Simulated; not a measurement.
# NaFeZr2F11, r2SCAN: a self-consistent calculation at fixed positions

Program: an electronic-structure code (development build), plane waves with its own PAW datasets. The cell is strained, with displaced atoms. It was generated, and needn't be a real material.

## Input

Lengths are in Å, energies in eV and positions fractional. Keys for the starting density, mixing and convergence are left out.

```yaml
crystal:
  lattice:
    - [4.526985, 3.364611, 0.003169]
    - [4.525575, -3.362712, 0.003149]
    - [3.41613, 0.000697, -6.940021]
  atoms:
    - { symbol: Na, position: [0.971235, 0.009981, 0.986028] }
    - { symbol: Fe, position: [0.038465, 0.972367, 0.470585] }
    - { symbol: Zr, position: [0.54262, 0.461819, 0.760083] }
    - { symbol: Zr, position: [0.4947, 0.501974, 0.238374] }
    - { symbol: F, position: [0.550329, 0.483417, 0.492159] }
    - { symbol: F, position: [0.315268, 0.664349, 0.017555] }
    - { symbol: F, position: [0.655213, 0.34977, 0.002706] }
    - { symbol: F, position: [0.220094, 0.231273, 0.354872] }
    - { symbol: F, position: [0.774534, 0.751543, 0.621851] }
    - { symbol: F, position: [0.266614, 0.279446, 0.880638] }
    - { symbol: F, position: [0.74133, 0.714514, 0.113561] }
    - { symbol: F, position: [0.224936, 0.823588, 0.69718] }
    - { symbol: F, position: [0.186006, 0.810668, 0.300153] }
    - { symbol: F, position: [0.768912, 0.231435, 0.304659] }
    - { symbol: F, position: [0.803532, 0.217166, 0.705751] }
kpoints:
  mp_grid: { grid: [4, 4, 3], shift: [0.5, 0.5, 0.0] }
magnetization:
  spin_polarized: false
scf:
  occupations: { method: fermi_dirac, width: 0.0556 }
  lower_state_search: "off"
hamiltonian:
  pseudopotentials: { kind: paw }
  xc: r2scan
basis:
  ecutwfc: 500
```

## Result

- Free energy: -23288.7063 eV per cell, -1552.5804 eV per atom (its zero depends on the PAW datasets)
- Energy extrapolated to zero smearing: -23288.7063 eV per cell
- Valence electrons: 126
- k-points at the start of the run: 24
- Spin: not polarised

Electrons near each atom are the smooth valence density's integral over a sphere (radii in Å: Na 1.40, Fe 1.40, Zr 1.40, F 0.96). The spheres may overlap, only waves up to 11 Å⁻¹ are summed, and the values aren't ionic charges.

| Atom | Electrons |
|---|---|
| Na 1 | 8.38 |
| Fe 2 | 16.43 |
| Zr 3 | 10.94 |
| Zr 4 | 10.60 |
| F 5 | 6.84 |
| F 6 | 6.78 |
| F 7 | 6.85 |
| F 8 | 6.79 |
| F 9 | 6.76 |
| F 10 | 6.79 |
| F 11 | 6.81 |
| F 12 | 6.71 |
| F 13 | 6.86 |
| F 14 | 6.81 |
| F 15 | 6.89 |

Long-wave Fourier components of the smooth valence density, as its integral over the cell times exp(-iG·r), in electrons:

| h k l | d, Å | Re | Im |
|---|---|---|---|
| 0 0 1 | 6.942 | -5.50 | -3.50 |
| 1 0 0 | 5.183 | -0.78 | 1.65 |
| 0 1 0 | 5.181 | -3.82 | -1.23 |
| 1 0 1 | 4.860 | -14.7 | 0.19 |
| 0 1 1 | 4.858 | -10.0 | -2.64 |
| 1 1 1 | 4.469 | -8.44 | 2.19 |
| 1 1 0 | 4.062 | 54.0 | -4.14 |
| 1 0 -1 | 3.686 | -6.35 | 2.82 |
| 0 1 -1 | 3.685 | -12.8 | -2.05 |
| 1 1 2 | 3.513 | 1.83 | 7.32 |
| 0 0 2 | 3.471 | 3.63 | 4.88 |
| 1 -1 0 | 3.364 | 33.2 | -13.3 |
| 1 0 2 | 3.353 | 35.0 | 6.00 |
| 0 1 2 | 3.352 | 36.6 | 11.6 |

This state isn't known to be the ground state.
